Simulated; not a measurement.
# Zn4Ag2Au2, PBEsol: a self-consistent calculation at fixed positions

Program: an electronic-structure code (development build), plane waves with its own PAW datasets. The cell is a slab in vacuum. It was generated, and needn't be a real material.

## Input

Lengths are in Å, energies in eV and positions fractional. Keys for the starting density, mixing and convergence are left out.

```yaml
crystal:
  lattice:
    - [4.524015, 0.0, 0.0]
    - [-2.408385, 3.870271, 0.0]
    - [0.0, 0.0, 23.58708591]
  atoms:
    - { symbol: Zn, position: [0.331206, 0.752808, 0.36036669] }
    - { symbol: Zn, position: [0.639199, 0.411081, 0.52231821] }
    - { symbol: Zn, position: [0.986546, 0.052226, 0.44911311] }
    - { symbol: Zn, position: [0.323653, 0.765555, 0.60030466] }
    - { symbol: Ag, position: [0.273001, 0.741554, 0.48305622] }
    - { symbol: Ag, position: [0.647924, 0.449738, 0.63963331] }
    - { symbol: Au, position: [0.61438, 0.389102, 0.40949] }
    - { symbol: Au, position: [0.006809, 0.116496, 0.56584903] }
kpoints:
  mp_grid: { grid: [5, 5, 1], shift: [0.0, 0.5, 0.0] }
magnetization:
  spin_polarized: false
scf:
  occupations: { method: fermi_dirac, width: 0.0129 }
  lower_state_search: "off"
hamiltonian:
  pseudopotentials: { kind: paw }
  xc: pbesol
efield:
  axis: 3
  dipole_correction: true
  amplitude: -0.242
basis:
  ecutwfc: 420
```

## Result

- Free energy: -54180.4547 eV per cell, -6772.5568 eV per atom (its zero depends on the PAW datasets)
- Energy extrapolated to zero smearing: -54180.4525 eV per cell
- Valence electrons: 124
- k-points at the start of the run: 13
- Spin: not polarised

Electrons near each atom are the smooth valence density's integral over a sphere (radii in Å: Zn 1.40, Ag 1.40, Au 1.40). The spheres may overlap, only waves up to 11 Å⁻¹ are summed, and the values aren't ionic charges.

| Atom | Electrons |
|---|---|
| Zn 1 | 10.89 |
| Zn 2 | 11.28 |
| Zn 3 | 11.26 |
| Zn 4 | 11.21 |
| Ag 5 | 18.13 |
| Ag 6 | 17.92 |
| Au 7 | 17.82 |
| Au 8 | 17.84 |

Long-wave Fourier components of the smooth valence density, as its integral over the cell times exp(-iG·r), in electrons:

| h k l | d, Å | Re | Im |
|---|---|---|---|
| 0 0 1 | 23.587 | -104 | 5.75 |
| 0 0 2 | 11.793 | 56.8 | -7.03 |
| 0 0 3 | 7.862 | -8.03 | 2.87 |
| 0 0 4 | 5.897 | -19.2 | 3.66 |
| 0 0 5 | 4.717 | 19.6 | -8.18 |
| 1 -1 0 | 3.970 | -3.81 | -13.9 |
| 0 0 6 | 3.931 | -4.82 | 8.37 |
| 1 -1 1 | 3.915 | 6.25 | 16.6 |
| 1 -1 -1 | 3.915 | -1.34 | 2.75 |
| 0 1 0 | 3.870 | -13.0 | 2.43 |
| 1 0 0 | 3.841 | -12.8 | -2.77 |
| 0 1 1 | 3.819 | 13.1 | -5.36 |
| 0 1 -1 | 3.819 | 2.37 | 2.88 |
| 1 0 1 | 3.791 | -0.23 | 5.87 |

This state isn't known to be the ground state.
